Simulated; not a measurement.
# LaBi2O4Br, PBE: a self-consistent calculation at fixed positions

Program: an electronic-structure code (development build), plane waves with its own PAW datasets. The cell is a known structure type with other elements put in, then strained and with its atoms displaced. It was generated, and needn't be a real material.

## Input

Lengths are in Å, energies in eV and positions fractional. Keys for the starting density, mixing and convergence are left out.

```yaml
crystal:
  lattice:
    - [3.888978, 0.00353, -0.00592]
    - [0.00353, 3.93342, -0.026731]
    - [-0.014287, -0.064512, 9.532154]
  atoms:
    - { symbol: La, position: [0.017872, 0.015952, 0.997449] }
    - { symbol: Bi, position: [0.506991, 0.524797, 0.734458] }
    - { symbol: Bi, position: [0.489551, 0.492732, 0.270856] }
    - { symbol: O, position: [0.493831, 0.00517, 0.841661] }
    - { symbol: O, position: [0.999577, 0.5051, 0.851843] }
    - { symbol: O, position: [0.485911, 0.993698, 0.155062] }
    - { symbol: O, position: [0.992375, 0.50011, 0.157513] }
    - { symbol: Br, position: [0.020098, 0.001059, 0.504601] }
kpoints:
  mp_grid: { grid: [5, 5, 2], shift: [0.5, 0.5, 0.5] }
magnetization:
  spin_polarized: false
scf:
  occupations: { method: fermi_dirac, width: 0.0681 }
  lower_state_search: "off"
hamiltonian:
  pseudopotentials: { kind: paw }
  xc: pbe
basis:
  ecutwfc: 420
```

## Result

- Free energy: -36101.4441 eV per cell, -4512.6805 eV per atom (its zero depends on the PAW datasets)
- Energy extrapolated to zero smearing: -36101.4441 eV per cell
- Valence electrons: 72
- k-points at the start of the run: 25
- Spin: not polarised

Electrons near each atom are the smooth valence density's integral over a sphere (radii in Å: La 1.40, Bi 1.40, O 0.95, Br 1.40). The spheres may overlap, only waves up to 11 Å⁻¹ are summed, and the values aren't ionic charges.

| Atom | Electrons |
|---|---|
| La 1 | 8.36 |
| Bi 2 | 12.75 |
| Bi 3 | 12.72 |
| O 4 | 5.73 |
| O 5 | 5.71 |
| O 6 | 5.69 |
| O 7 | 5.70 |
| Br 8 | 6.05 |

Long-wave Fourier components of the smooth valence density, as its integral over the cell times exp(-iG·r), in electrons:

| h k l | d, Å | Re | Im |
|---|---|---|---|
| 0 0 1 | 9.531 | 13.4 | 0.25 |
| 0 0 2 | 4.766 | -17.5 | 0.77 |
| 0 1 0 | 3.933 | -9.34 | 0.66 |
| 1 0 0 | 3.889 | -9.43 | -1.79 |
| 0 1 -1 | 3.653 | 5.23 | -0.98 |
| 0 1 1 | 3.619 | 1.91 | 0.03 |
| 1 0 -1 | 3.605 | 4.97 | -0.18 |
| 1 0 1 | 3.597 | 3.00 | -0.37 |
| 0 0 3 | 3.177 | -11.4 | 0.72 |
| 0 1 -2 | 3.054 | 21.7 | -0.50 |
| 1 0 -2 | 3.018 | 22.6 | -0.23 |
| 0 1 2 | 3.014 | 22.3 | -2.13 |
| 1 0 2 | 3.009 | 22.8 | -0.83 |
| 1 1 0 | 2.768 | 2.87 | -2.35 |

This state isn't known to be the ground state.
